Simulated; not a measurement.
# PbSbFe, PBE: a self-consistent calculation at fixed positions

Program: an electronic-structure code (development build), plane waves with its own PAW datasets. The cell is a known structure type with other elements put in, then strained and with its atoms displaced. It was generated, and needn't be a real material.

## Input

Lengths are in Å, energies in eV and positions fractional. Keys for the starting density, mixing and convergence are left out.

```yaml
crystal:
  lattice:
    - [0.060902, 3.244166, 3.269033]
    - [3.252616, 0.023907, 3.306028]
    - [3.32897, 3.357514, -0.052446]
  atoms:
    - { symbol: Pb, position: [0.184865, 0.291025, 0.189881] }
    - { symbol: Sb, position: [0.044158, 0.956884, 0.934489] }
    - { symbol: Fe, position: [0.420663, 0.532608, 0.4531] }
kpoints:
  mp_grid: { grid: [5, 5, 5], shift: [0.5, 0.0, 0.0] }
magnetization:
  spin_polarized: false
scf:
  occupations: { method: fermi_dirac }
  lower_state_search: "off"
hamiltonian:
  pseudopotentials: { kind: paw }
  xc: pbe
basis:
  ecutwfc: 420
```

## Result

- Free energy: -22867.2074 eV per cell, -7622.4025 eV per atom (its zero depends on the PAW datasets)
- Energy extrapolated to zero smearing: -22867.1048 eV per cell
- Valence electrons: 45
- k-points at the start of the run: 63
- Spin: not polarised

Electrons near each atom are the smooth valence density's integral over a sphere (radii in Å: Pb 1.40, Sb 1.40, Fe 1.40). The spheres may overlap, only waves up to 11 Å⁻¹ are summed, and the values aren't ionic charges.

| Atom | Electrons |
|---|---|
| Pb 1 | 12.30 |
| Sb 2 | 13.20 |
| Fe 3 | 15.31 |

Long-wave Fourier components of the smooth valence density, as its integral over the cell times exp(-iG·r), in electrons:

| h k l | d, Å | Re | Im |
|---|---|---|---|
| 0 0 1 | 3.889 | 0.79 | -8.21 |
| 1 1 1 | 3.808 | -5.69 | 4.95 |
| 0 1 0 | 3.769 | -4.81 | -3.43 |
| 1 0 0 | 3.714 | 2.37 | -17.2 |
| 1 1 0 | 3.313 | 13.0 | 2.18 |
| 1 0 1 | 3.286 | 12.1 | 4.07 |
| 0 1 1 | 3.258 | 11.2 | 6.04 |
| 0 1 -1 | 2.365 | 20.0 | -8.98 |
| 1 1 2 | 2.364 | 14.5 | 17.1 |
| 1 0 -1 | 2.327 | 20.3 | -2.28 |
| 1 2 1 | 2.318 | 19.5 | 9.35 |
| 2 1 1 | 2.302 | 14.4 | 13.7 |
| 1 -1 0 | 2.267 | 17.1 | 5.86 |
| 1 0 2 | 2.020 | -2.89 | -2.77 |

This state isn't known to be the ground state.
